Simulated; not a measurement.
# US2, r2SCANh: a self-consistent calculation at fixed positions

Program: an electronic-structure code (development build), plane waves with its own PAW datasets. The cell is a known structure type with other elements put in, at an estimated volume. It was generated, and needn't be a real material.

## Input

Lengths are in Å, energies in eV and positions fractional. Keys for the starting density, mixing and convergence are left out.

```yaml
crystal:
  lattice:
    - [3.110152, 1.803148, 0.0]
    - [3.110152, -1.803148, 0.0]
    - [1.14698, 0.0, -12.387621]
  atoms:
    - { symbol: U, position: [0.0, 0.0, 0.0] }
    - { symbol: S, position: [0.6888, 0.6888, 0.8779] }
    - { symbol: S, position: [0.3112, 0.3112, 0.1221] }
kpoints:
  mp_grid: { grid: [4, 4, 1], shift: [0, 0, 0] }
magnetization:
  spin_polarized: false
scf:
  occupations: { method: fermi_dirac }
hamiltonian:
  pseudopotentials: { kind: paw }
  xc: r2scanh
basis:
  ecutwfc: 500
```

## Result

The hybrid ran on the mesh above. Its free energy and density were then corrected to a 6×6×2 mesh, by adding the change that an r2SCAN run showed between the two meshes.

- Free energy: -15911.6739 eV per cell, -5303.8913 eV per atom (its zero depends on the PAW datasets)
- Valence electrons: 26
- k-points at the start of the run: 7
- Spin: not polarised

Electrons near each atom are the smooth valence density's integral over a sphere (radii in Å: U 1.40, S 1.32). The spheres may overlap, only waves up to 11 Å⁻¹ are summed, and the values aren't ionic charges.

| Atom | Electrons |
|---|---|
| U 1 | 11.11 |
| S 2 | 5.59 |
| S 3 | 5.59 |

Long-wave Fourier components of the smooth valence density, as the integral over the cell of the density times exp(-iG·r), in electrons:

| h k l | d, Å | Re | Im |
|---|---|---|---|
| 0 0 1 | 12.388 | 21.3 | 0.00 |
| 0 0 2 | 6.194 | 11.2 | 0.00 |
| 0 0 3 | 4.129 | 3.09 | 0.00 |
| 0 1 0 | 3.116 | 3.55 | 0.00 |
| 1 0 0 | 3.116 | 3.55 | 0.00 |
| 1 1 0 | 3.097 | 1.63 | 0.00 |
| 0 0 4 | 3.097 | 0.22 | 0.00 |
| 1 1 1 | 3.072 | 5.31 | 0.00 |
| 0 1 1 | 3.056 | 0.55 | 0.00 |
| 1 0 1 | 3.056 | 0.55 | 0.00 |
| 0 1 -1 | 2.990 | 7.21 | 0.00 |
| 1 0 -1 | 2.990 | 7.21 | 0.00 |
| 1 1 -1 | 2.941 | 0.08 | 0.00 |
| 1 1 2 | 2.878 | 8.19 | 0.00 |

This state isn't known to be the ground state.
